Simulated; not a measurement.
# TeI5F, r2SCAN: a self-consistent calculation at fixed positions

Program: an electronic-structure code (development build), plane waves with its own PAW datasets. The system is an isolated atom, molecule or cluster in a periodic box.

## Input

Lengths are in Å, energies in eV and positions fractional. Keys for the starting density, mixing and convergence are left out.

```yaml
crystal:
  lattice:
    - [13.892407, 0.0, 0.0]
    - [0.0, 13.892407, 0.0]
    - [0.0, 0.0, 13.892407]
  atoms:
    - { symbol: Te, position: [0.5, 0.5, 0.5], spin: 2.0 }
    - { symbol: I, position: [0.699747189, 0.5, 0.5] }
    - { symbol: I, position: [0.5, 0.699747189, 0.5] }
    - { symbol: I, position: [0.300252811, 0.5, 0.5] }
    - { symbol: I, position: [0.5, 0.300252811, 0.5] }
    - { symbol: I, position: [0.5, 0.5, 0.699747189] }
    - { symbol: F, position: [0.5, 0.5, 0.363684951] }
kpoints:
  mp_grid: { grid: [1, 1, 1], shift: [0.0, 0.0, 0.0] }
magnetization:
  spin_polarized: true
scf:
  occupations: { method: fermi_dirac }
hamiltonian:
  pseudopotentials: { kind: paw }
  xc: r2scan
basis:
  ecutwfc: 500
```

## Result

- Free energy: -45442.7540 eV per cell, -6491.8220 eV per atom (its zero depends on the PAW datasets)
- Energy extrapolated to zero smearing: -45442.6514 eV per cell
- Valence electrons: 108
- k-points at the start of the run: 1
- Spin: collinear, with every site's spin moment under 0.01 μB

Electrons near each atom are the smooth valence density's integral over a sphere (radii in Å: Te 1.40, I 1.40, F 0.96). The spheres may overlap, only waves up to 11 Å⁻¹ are summed, and the values aren't ionic charges.

| Atom | Electrons |
|---|---|
| Te 1 | 14.19 |
| I 2 | 15.05 |
| I 3 | 15.05 |
| I 4 | 15.05 |
| I 5 | 15.05 |
| I 6 | 15.06 |
| F 7 | 6.74 |

Long-wave Fourier components of the smooth valence density, as its integral over the cell times exp(-iG·r), in electrons:

| h k l | d, Å | Re | Im |
|---|---|---|---|
| 0 0 1 | 13.892 | -91.1 | 10.4 |
| 0 1 0 | 13.892 | -82.2 | 0.00 |
| 1 0 0 | 13.892 | -82.2 | 0.00 |
| 0 1 1 | 9.823 | 66.4 | -10.0 |
| 0 1 -1 | 9.823 | 66.4 | 10.0 |
| 1 0 1 | 9.823 | 66.4 | -10.0 |
| 1 0 -1 | 9.823 | 66.4 | 10.0 |
| 1 1 0 | 9.823 | 57.8 | 0.00 |
| 1 -1 0 | 9.823 | 57.8 | 0.00 |
| 1 1 1 | 8.021 | -43.2 | 9.67 |
| 1 1 -1 | 8.021 | -43.2 | -9.67 |
| 1 -1 1 | 8.021 | -43.2 | 9.67 |
| 1 -1 -1 | 8.021 | -43.2 | -9.67 |
| 0 0 2 | 6.946 | 61.2 | -2.39 |

This state isn't known to be the ground state.
